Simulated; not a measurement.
# TlS2CrSn, PBE +U with spin-orbit coupling: a self-consistent calculation at fixed positions

Program: an electronic-structure code (development build), plane waves with its own PAW datasets. The cell is a crystal's, with a point defect. It was generated, and needn't be a real material.

## Input

Lengths are in Å, energies in eV and positions fractional. Keys for the starting density, mixing and convergence are left out.

```yaml
crystal:
  lattice:
    - [3.946971, 0.017339, -0.010002]
    - [-1.95847, 3.480839, 0.020604]
    - [-1.989137, 1.191705, 7.863292]
  atoms:
    - { symbol: Tl, position: [0.168075, 0.846052, 0.507549] }
    - { symbol: S, position: [0.383984, 0.588827, 0.172819] }
    - { symbol: Cr, position: [0.033852, 0.02783, 0.01956], spin: 3, spin_axis: [-0.24264, 0.14536, 0.95916] }
    - { symbol: S, position: [0.615468, 0.39531, 0.850032] }
    - { symbol: Sn, position: [0.827853, 0.018788, 0.687075] }
kpoints:
  mp_grid: { grid: [5, 5, 3], shift: [0.5, 0.0, 0.0] }
magnetization:
  noncollinear: true
  spin_orbit: true
scf:
  occupations: { method: fermi_dirac }
hamiltonian:
  pseudopotentials: { kind: paw_fr }
  xc: pbe
  hubbard:
    projectors: all-electron-ortho-atomic
    sites: [{ species: Cr, l: d, u_eff: 2.84 }]
basis:
  ecutwfc: 420
```

## Result

- Free energy: -22685.1922 eV per cell, -4537.0384 eV per atom (its zero depends on the PAW datasets)
- Energy extrapolated to zero smearing: -22685.1493 eV per cell
- Valence electrons: 53
- k-points at the start of the run: 75
- Spin: spinor wavefunctions
- Total spin moment of the cell: about (-0.7, 0.3, 3.8) μB

Electrons near each atom are the smooth valence density's integral over a sphere (radii in Å: Tl 1.40, S 1.32, Cr 1.40, Sn 1.40). The spheres may overlap, only waves up to 11 Å⁻¹ are summed, and the values aren't ionic charges. The spin moments are the program's own, under a smooth weight round each atom that overlaps its neighbours', so an atom can show some of a neighbour's spin and they needn't add up to the total.

| Atom | Electrons | Spin moment (x, y, z), μB |
|---|---|---|
| Tl 1 | 11.48 | -0.01, 0.00, 0.04 |
| S 2 | 5.20 | 0.03, -0.01, -0.15 |
| Cr 3 | 13.07 | -0.63, 0.30, 3.33 |
| S 4 | 5.44 | 0.00, 0.00, -0.02 |
| Sn 5 | 12.64 | -0.01, 0.00, 0.03 |

Eigenvalues of the Hubbard occupation matrices (spin and orbital together):

- Cr 3 3d: 0.03 0.04 0.08 0.12 0.14 0.73 0.79 0.92 0.98 0.98

Long-wave Fourier components of the smooth valence density, as its integral over the cell times exp(-iG·r), in electrons:

| h k l | d, Å | Re | Im |
|---|---|---|---|
| 0 0 1 | 7.853 | 2.03 | 10.1 |
| 0 0 2 | 3.926 | 8.97 | -10.1 |
| 0 1 0 | 3.447 | 18.1 | 3.39 |
| 1 0 0 | 3.412 | 13.2 | -0.98 |
| 1 -1 -1 | 3.392 | 15.1 | 1.64 |
| 0 1 1 | 3.354 | 2.78 | -0.45 |
| 1 0 -1 | 3.309 | 12.5 | -1.29 |
| 1 -1 0 | 3.279 | 11.2 | 1.01 |
| 0 1 -1 | 2.990 | -3.06 | -14.0 |
| 1 0 1 | 2.976 | -7.19 | 4.11 |
| 1 -1 -2 | 2.971 | -5.64 | -8.14 |
| 0 1 2 | 2.817 | 10.4 | -3.91 |
| 1 0 -2 | 2.783 | 9.45 | -6.49 |
| 1 -1 1 | 2.757 | 8.45 | 3.41 |

This state isn't known to be the ground state.
